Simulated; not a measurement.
# TeV2Cl6, r2SCANh: a self-consistent calculation at fixed positions

Program: an electronic-structure code (development build), plane waves with its own PAW datasets. The cell is a known structure type with other elements put in, at an estimated volume. It was generated, and needn't be a real material.

## Input

Lengths are in Å, energies in eV and positions fractional. Keys for the starting density, mixing and convergence are left out.

```yaml
crystal:
  lattice:
    - [0.0, 4.73963, 4.73963]
    - [4.73963, 0.0, 4.73963]
    - [4.73963, 4.73963, 0.0]
  atoms:
    - { symbol: Te, position: [0.0, 0.0, 0.0] }
    - { symbol: V, position: [0.25, 0.25, 0.25] }
    - { symbol: V, position: [0.75, 0.75, 0.75] }
    - { symbol: Cl, position: [0.755, 0.245, 0.245] }
    - { symbol: Cl, position: [0.245, 0.755, 0.245] }
    - { symbol: Cl, position: [0.245, 0.755, 0.755] }
    - { symbol: Cl, position: [0.755, 0.245, 0.755] }
    - { symbol: Cl, position: [0.245, 0.245, 0.755] }
    - { symbol: Cl, position: [0.755, 0.755, 0.245] }
kpoints:
  mp_grid: { grid: [2, 2, 2], shift: [0, 0, 0] }
magnetization:
  spin_polarized: false
scf:
  occupations: { method: fermi_dirac }
hamiltonian:
  pseudopotentials: { kind: paw }
  xc: r2scanh
basis:
  ecutwfc: 500
```

## Result

The hybrid ran on the mesh above. Its free energy and density were then corrected to a 4×4×4 mesh, by adding the change that an r2SCAN run showed between the two meshes.

- Free energy: -19320.5549 eV per cell, -2146.7283 eV per atom (its zero depends on the PAW datasets)
- Valence electrons: 84
- k-points at the start of the run: 3
- Spin: not polarised

Electrons near each atom are the smooth valence density's integral over a sphere (radii in Å: Te 1.40, V 1.40, Cl 1.28). The spheres may overlap, only waves up to 11 Å⁻¹ are summed, and the values aren't ionic charges.

| Atom | Electrons |
|---|---|
| Te 1 | 14.50 |
| V 2 | 11.49 |
| V 3 | 11.49 |
| Cl 4 | 6.32 |
| Cl 5 | 6.32 |
| Cl 6 | 6.32 |
| Cl 7 | 6.32 |
| Cl 8 | 6.32 |
| Cl 9 | 6.32 |

Long-wave Fourier components of the smooth valence density, as its integral over the cell times exp(-iG·r), in electrons:

| h k l | d, Å | Re | Im |
|---|---|---|---|
| 0 0 1 | 5.473 | 14.1 | 0.00 |
| 0 1 0 | 5.473 | 14.1 | 0.00 |
| 1 0 0 | 5.473 | 14.1 | 0.00 |
| 1 1 1 | 5.473 | 14.1 | 0.00 |
| 0 1 1 | 4.740 | 2.02 | 0.00 |
| 1 0 1 | 4.740 | 2.02 | 0.00 |
| 1 1 0 | 4.740 | 2.02 | 0.00 |
| 0 1 -1 | 3.351 | 19.9 | 0.00 |
| 1 0 -1 | 3.351 | 19.9 | 0.00 |
| 1 1 2 | 3.351 | 19.9 | 0.00 |
| 1 2 1 | 3.351 | 19.9 | 0.00 |
| 1 -1 0 | 3.351 | 19.9 | 0.00 |
| 2 1 1 | 3.351 | 19.9 | 0.00 |
| 0 1 2 | 2.858 | 8.63 | 0.00 |

This state isn't known to be the ground state.
